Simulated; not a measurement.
# PtLi, r2SCAN: a self-consistent calculation at fixed positions

Program: an electronic-structure code (development build), plane waves with its own PAW datasets. The cell is a known structure type with other elements put in, at an estimated volume. It was generated, and needn't be a real material.

## Input

Lengths are in Å, energies in eV and positions fractional. Keys for the starting density, mixing and convergence are left out.

```yaml
crystal:
  lattice:
    - [1.333704, 2.310041, 0.0]
    - [-1.333704, 2.310041, 0.0]
    - [0.0, 0.0, 4.427353]
  atoms:
    - { symbol: Pt, position: [0.0, 0.0, 0.0] }
    - { symbol: Li, position: [0.3333, 0.3334, 0.5] }
kpoints:
  mp_grid: { grid: [8, 8, 4], shift: [0.0, 0.0, 0.0] }
magnetization:
  spin_polarized: false
scf:
  occupations: { method: fermi_dirac }
  lower_state_search: "off"
hamiltonian:
  pseudopotentials: { kind: paw }
  xc: r2scan
basis:
  ecutwfc: 500
```

## Result

- Free energy: -12743.0887 eV per cell, -6371.5444 eV per atom (its zero depends on the PAW datasets)
- Energy extrapolated to zero smearing: -12743.0651 eV per cell
- Valence electrons: 21
- k-points at the start of the run: 63
- Spin: not polarised

Electrons near each atom are the smooth valence density's integral over a sphere (radii in Å: Pt 1.40, Li 1.40). The spheres may overlap, only waves up to 11 Å⁻¹ are summed, and the values aren't ionic charges.

| Atom | Electrons |
|---|---|
| Pt 1 | 17.20 |
| Li 2 | 2.99 |

Long-wave Fourier components of the smooth valence density, as its integral over the cell times exp(-iG·r), in electrons:

| h k l | d, Å | Re | Im |
|---|---|---|---|
| 0 0 1 | 4.427 | 11.9 | 0.00 |
| 0 1 0 | 2.310 | 7.22 | -1.41 |
| 1 1 0 | 2.310 | 7.22 | 1.42 |
| 1 0 0 | 2.310 | 7.22 | -1.42 |
| 0 0 2 | 2.214 | 8.87 | 0.00 |
| 0 1 1 | 2.048 | 7.40 | 1.32 |
| 0 1 -1 | 2.048 | 7.40 | 1.32 |
| 1 1 1 | 2.048 | 7.40 | -1.32 |
| 1 1 -1 | 2.048 | 7.40 | -1.32 |
| 1 0 1 | 2.048 | 7.40 | 1.32 |
| 1 0 -1 | 2.048 | 7.40 | 1.32 |
| 0 1 2 | 1.598 | 3.29 | -1.13 |
| 0 1 -2 | 1.598 | 3.29 | -1.13 |
| 1 1 2 | 1.598 | 3.29 | 1.13 |

This state isn't known to be the ground state.
